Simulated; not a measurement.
# Pb4As4, PBE: a self-consistent calculation at fixed positions

Program: an electronic-structure code (development build), plane waves with its own PAW datasets. The cell is a known structure type with other elements put in, at an estimated volume. It was generated, and needn't be a real material.

## Input

Lengths are in Å, energies in eV and positions fractional. Keys for the starting density, mixing and convergence are left out.

```yaml
crystal:
  lattice:
    - [6.617626, 0.0, 0.0]
    - [0.0, 6.165416, 0.0]
    - [0.0, 0.0, 5.337132]
  atoms:
    - { symbol: Pb, position: [0.2297, 0.9884, 0.25] }
    - { symbol: Pb, position: [0.7703, 0.0116, 0.75] }
    - { symbol: Pb, position: [0.2297, 0.5116, 0.75] }
    - { symbol: Pb, position: [0.7703, 0.4884, 0.25] }
    - { symbol: As, position: [0.8653, 0.0917, 0.25] }
    - { symbol: As, position: [0.1347, 0.9083, 0.75] }
    - { symbol: As, position: [0.8653, 0.4083, 0.75] }
    - { symbol: As, position: [0.1347, 0.5917, 0.25] }
kpoints:
  mp_grid: { grid: [3, 3, 4], shift: [0.5, 0.5, 0.0] }
magnetization:
  spin_polarized: false
scf:
  occupations: { method: fermi_dirac }
  lower_state_search: "off"
hamiltonian:
  pseudopotentials: { kind: paw }
  xc: pbe
basis:
  ecutwfc: 420
```

## Result

- Free energy: -67044.4971 eV per cell, -8380.5621 eV per atom (its zero depends on the PAW datasets)
- Energy extrapolated to zero smearing: -67044.4113 eV per cell
- Valence electrons: 116
- k-points at the start of the run: 12
- Spin: not polarised

Electrons near each atom are the smooth valence density's integral over a sphere (radii in Å: Pb 1.40, As 1.40). The spheres may overlap, only waves up to 11 Å⁻¹ are summed, and the values aren't ionic charges.

| Atom | Electrons |
|---|---|
| Pb 1 | 12.24 |
| Pb 2 | 12.24 |
| Pb 3 | 12.24 |
| Pb 4 | 12.24 |
| As 5 | 14.24 |
| As 6 | 14.24 |
| As 7 | 14.24 |
| As 8 | 14.24 |

Long-wave Fourier components of the smooth valence density, as its integral over the cell times exp(-iG·r), in electrons:

| h k l | d, Å | Re | Im |
|---|---|---|---|
| 1 0 0 | 6.618 | 42.2 | 0.00 |
| 1 1 0 | 4.511 | 23.0 | 0.00 |
| 1 -1 0 | 4.511 | -23.0 | 0.00 |
| 1 1 1 | 3.445 | -6.24 | 0.00 |
| 1 1 -1 | 3.445 | 6.24 | 0.00 |
| 1 -1 1 | 3.445 | -6.24 | 0.00 |
| 1 -1 -1 | 3.445 | 6.24 | 0.00 |
| 2 0 0 | 3.309 | -37.0 | 0.00 |
| 0 2 0 | 3.083 | 47.2 | 0.00 |
| 2 1 0 | 2.916 | 21.9 | 0.00 |
| 2 -1 0 | 2.916 | -21.9 | 0.00 |
| 1 2 0 | 2.794 | 13.7 | 0.00 |
| 1 -2 0 | 2.794 | 13.7 | 0.00 |
| 0 2 1 | 2.669 | -30.1 | 0.00 |

This state isn't known to be the ground state.
